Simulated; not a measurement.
# Cs2VCl6Na, a composed functional: a self-consistent calculation at fixed positions

Program: an electronic-structure code (development build), plane waves with its own PAW datasets. The cell is a known structure type with other elements put in, at an estimated volume. It was generated, and needn't be a real material.

## Input

Lengths are in Å, energies in eV and positions fractional. Keys for the starting density, mixing and convergence are left out.

```yaml
crystal:
  lattice:
    - [0.0, 5.19098758, 5.19098758]
    - [5.19098758, 0.0, 5.19098758]
    - [5.19098758, 5.19098758, 0.0]
  atoms:
    - { symbol: Cs, position: [0.75, 0.75, 0.75] }
    - { symbol: Cs, position: [0.25, 0.25, 0.25] }
    - { symbol: V, position: [0.0, 0.0, 0.0] }
    - { symbol: Cl, position: [0.7696, 0.7696, 0.2304] }
    - { symbol: Cl, position: [0.2304, 0.2304, 0.7696] }
    - { symbol: Cl, position: [0.2304, 0.7696, 0.7696] }
    - { symbol: Cl, position: [0.7696, 0.2304, 0.2304] }
    - { symbol: Cl, position: [0.7696, 0.2304, 0.7696] }
    - { symbol: Cl, position: [0.2304, 0.7696, 0.2304] }
    - { symbol: Na, position: [0.5, 0.5, 0.5] }
kpoints:
  mp_grid: { grid: [3, 3, 3], shift: [0.0, 0.0, 0.0] }
magnetization:
  spin_polarized: false
scf:
  occupations: { method: fermi_dirac, width: 0.078 }
  lower_state_search: "off"
hamiltonian:
  pseudopotentials: { kind: paw }
  xc:
    exchange: { pbe: { weight: 1.0, kappa: 1.28, mu: 0.2585 } }
    correlation: lda
basis:
  ecutwfc: 420
```

## Result

- Free energy: -22693.6783 eV per cell, -2269.3678 eV per atom (its zero depends on the PAW datasets)
- Energy extrapolated to zero smearing: -22693.5381 eV per cell
- Valence electrons: 82
- k-points at the start of the run: 4
- Spin: not polarised

Electrons near each atom are the smooth valence density's integral over a sphere (radii in Å: Cs 1.40, V 1.40, Cl 1.28, Na 1.40). The spheres may overlap, only waves up to 11 Å⁻¹ are summed, and the values aren't ionic charges.

| Atom | Electrons |
|---|---|
| Cs 1 | 6.72 |
| Cs 2 | 6.72 |
| V 3 | 12.07 |
| Cl 4 | 6.31 |
| Cl 5 | 6.31 |
| Cl 6 | 6.31 |
| Cl 7 | 6.31 |
| Cl 8 | 6.31 |
| Cl 9 | 6.31 |
| Na 10 | 8.22 |

Long-wave Fourier components of the smooth valence density, as its integral over the cell times exp(-iG·r), in electrons:

| h k l | d, Å | Re | Im |
|---|---|---|---|
| 0 0 1 | 5.994 | 7.62 | 0.00 |
| 0 1 0 | 5.994 | 7.62 | 0.00 |
| 1 0 0 | 5.994 | 7.62 | 0.00 |
| 1 1 1 | 5.994 | 7.62 | 0.00 |
| 0 1 1 | 5.191 | 18.2 | 0.00 |
| 1 0 1 | 5.191 | 18.2 | 0.00 |
| 1 1 0 | 5.191 | 18.2 | 0.00 |
| 0 1 -1 | 3.671 | 16.3 | 0.00 |
| 1 0 -1 | 3.671 | 16.3 | 0.00 |
| 1 1 2 | 3.671 | 16.3 | 0.00 |
| 1 2 1 | 3.671 | 16.3 | 0.00 |
| 1 -1 0 | 3.671 | 16.3 | 0.00 |
| 2 1 1 | 3.671 | 16.3 | 0.00 |
| 0 1 2 | 3.130 | 0.86 | 0.00 |

This state isn't known to be the ground state.
